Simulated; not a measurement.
# Re4N8, r2SCAN: a self-consistent calculation at fixed positions

Program: an electronic-structure code (development build), plane waves with its own PAW datasets. The cell is strained, with displaced atoms. It was generated, and needn't be a real material.

## Input

Lengths are in Å, energies in eV and positions fractional. Keys for the starting density, mixing and convergence are left out.

```yaml
crystal:
  lattice:
    - [3.647413, -0.001046, 0.000695]
    - [-0.001849, 6.434171, -0.005507]
    - [-1.821958, -0.003434, 4.630509]
  atoms:
    - { symbol: Re, position: [0.35281, 0.337099, 0.202583] }
    - { symbol: Re, position: [0.635357, 0.845306, 0.291353] }
    - { symbol: Re, position: [0.641794, 0.656974, 0.808627] }
    - { symbol: Re, position: [0.370114, 0.167681, 0.695956] }
    - { symbol: "N", position: [0.213523, 0.049735, 0.030768] }
    - { symbol: "N", position: [0.796438, 0.54161, 0.451512] }
    - { symbol: "N", position: [0.816071, 0.962527, 0.965263] }
    - { symbol: "N", position: [0.17638, 0.450003, 0.51614] }
    - { symbol: "N", position: [0.253347, 0.649494, 0.010052] }
    - { symbol: "N", position: [0.734034, 0.139108, 0.47161] }
    - { symbol: "N", position: [0.746109, 0.36476, 0.988709] }
    - { symbol: "N", position: [0.264622, 0.861981, 0.538598] }
kpoints:
  mp_grid: { grid: [5, 3, 4], shift: [0.5, 0.0, 0.0] }
magnetization:
  spin_polarized: false
scf:
  occupations: { method: fermi_dirac }
  lower_state_search: "off"
hamiltonian:
  pseudopotentials: { kind: paw }
  xc: r2scan
basis:
  ecutwfc: 500
```

## Result

- Free energy: -46600.4642 eV per cell, -3883.3720 eV per atom (its zero depends on the PAW datasets)
- Energy extrapolated to zero smearing: -46600.4524 eV per cell
- Valence electrons: 100
- k-points at the start of the run: 31
- Spin: not polarised

Electrons near each atom are the smooth valence density's integral over a sphere (radii in Å: Re 1.40, N 1.02). The spheres may overlap, only waves up to 11 Å⁻¹ are summed, and the values aren't ionic charges.

| Atom | Electrons |
|---|---|
| Re 1 | 14.43 |
| Re 2 | 14.23 |
| Re 3 | 14.23 |
| Re 4 | 14.32 |
| N 5 | 5.26 |
| N 6 | 5.24 |
| N 7 | 5.17 |
| N 8 | 5.30 |
| N 9 | 5.13 |
| N 10 | 5.14 |
| N 11 | 5.14 |
| N 12 | 5.04 |

Long-wave Fourier components of the smooth valence density, as the integral over the cell of the density times exp(-iG·r), in electrons:

| h k l | d, Å | Re | Im |
|---|---|---|---|
| 0 1 0 | 6.434 | 0.03 | -1.14 |
| 0 0 1 | 4.631 | 0.92 | -0.97 |
| 0 1 -1 | 3.762 | -1.40 | 1.47 |
| 0 1 1 | 3.756 | -2.60 | 1.54 |
| 1 0 0 | 3.394 | -19.6 | 0.02 |
| 1 0 -1 | 3.393 | -0.22 | 0.71 |
| 0 2 0 | 3.217 | -6.16 | 0.36 |
| 1 -1 0 | 3.004 | 13.1 | -0.45 |
| 1 1 -1 | 3.001 | -2.69 | -2.52 |
| 1 -1 -1 | 3.001 | -3.71 | 0.09 |
| 1 1 0 | 3.001 | -15.2 | 0.05 |
| 0 2 -1 | 2.644 | -21.4 | 0.07 |
| 0 2 1 | 2.640 | 20.8 | -1.50 |
| 1 0 1 | 2.357 | 0.34 | 0.26 |

This state isn't known to be the ground state.
